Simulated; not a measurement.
# InO2La2, a composed functional: a self-consistent calculation at fixed positions

Program: an electronic-structure code (development build), plane waves with its own PAW datasets. The cell is a known structure type with other elements put in, at an estimated volume. It was generated, and needn't be a real material.

## Input

Lengths are in Å, energies in eV and positions fractional. Keys for the starting density, mixing and convergence are left out.

```yaml
crystal:
  lattice:
    - [0.0, 3.986721, 0.0]
    - [3.986721, 0.0, 0.0]
    - [1.99336, 1.99336, -6.331412]
  atoms:
    - { symbol: In, position: [0.0, 0.0, 0.0] }
    - { symbol: O, position: [0.25, 0.75, 0.5] }
    - { symbol: O, position: [0.75, 0.25, 0.5] }
    - { symbol: La, position: [0.34175, 0.34175, 0.3165] }
    - { symbol: La, position: [0.65825, 0.65825, 0.6835] }
kpoints:
  mp_grid: { grid: [5, 5, 3], shift: [0.0, 0.0, 0.0] }
magnetization:
  spin_polarized: false
scf:
  occupations: { method: methfessel_paxton, width: 0.0257 }
  lower_state_search: "off"
hamiltonian:
  pseudopotentials: { kind: paw }
  xc: { exchange: rpw86, correlation: pbe }
basis:
  ecutwfc: 420
```

## Result

- Free energy: -19412.5368 eV per cell, -3882.5074 eV per atom (its zero depends on the PAW datasets)
- Energy extrapolated to zero smearing: -19412.5366 eV per cell
- Valence electrons: 47
- k-points at the start of the run: 24
- Spin: not polarised

Electrons near each atom are the smooth valence density's integral over a sphere (radii in Å: In 1.40, O 0.95, La 1.40). The spheres may overlap, only waves up to 11 Å⁻¹ are summed, and the values aren't ionic charges.

| Atom | Electrons |
|---|---|
| In 1 | 11.53 |
| O 2 | 5.78 |
| O 3 | 5.78 |
| La 4 | 8.42 |
| La 5 | 8.42 |

Long-wave Fourier components of the smooth valence density, as its integral over the cell times exp(-iG·r), in electrons:

| h k l | d, Å | Re | Im |
|---|---|---|---|
| 0 0 1 | 6.331 | -6.97 | 0.00 |
| 0 1 0 | 3.803 | 2.91 | 0.00 |
| 0 1 1 | 3.803 | 2.91 | 0.00 |
| 1 0 0 | 3.803 | 2.91 | 0.00 |
| 1 0 1 | 3.803 | 2.91 | 0.00 |
| 0 0 2 | 3.166 | 11.4 | 0.00 |
| 0 1 2 | 2.898 | 14.9 | 0.00 |
| 0 1 -1 | 2.898 | 14.9 | 0.00 |
| 1 0 2 | 2.898 | 14.9 | 0.00 |
| 1 0 -1 | 2.898 | 14.9 | 0.00 |
| 1 1 1 | 2.819 | 5.60 | 0.00 |
| 1 -1 0 | 2.819 | 5.60 | 0.00 |
| 1 1 0 | 2.575 | 12.1 | 0.00 |
| 1 1 2 | 2.575 | 12.1 | 0.00 |

This state isn't known to be the ground state.
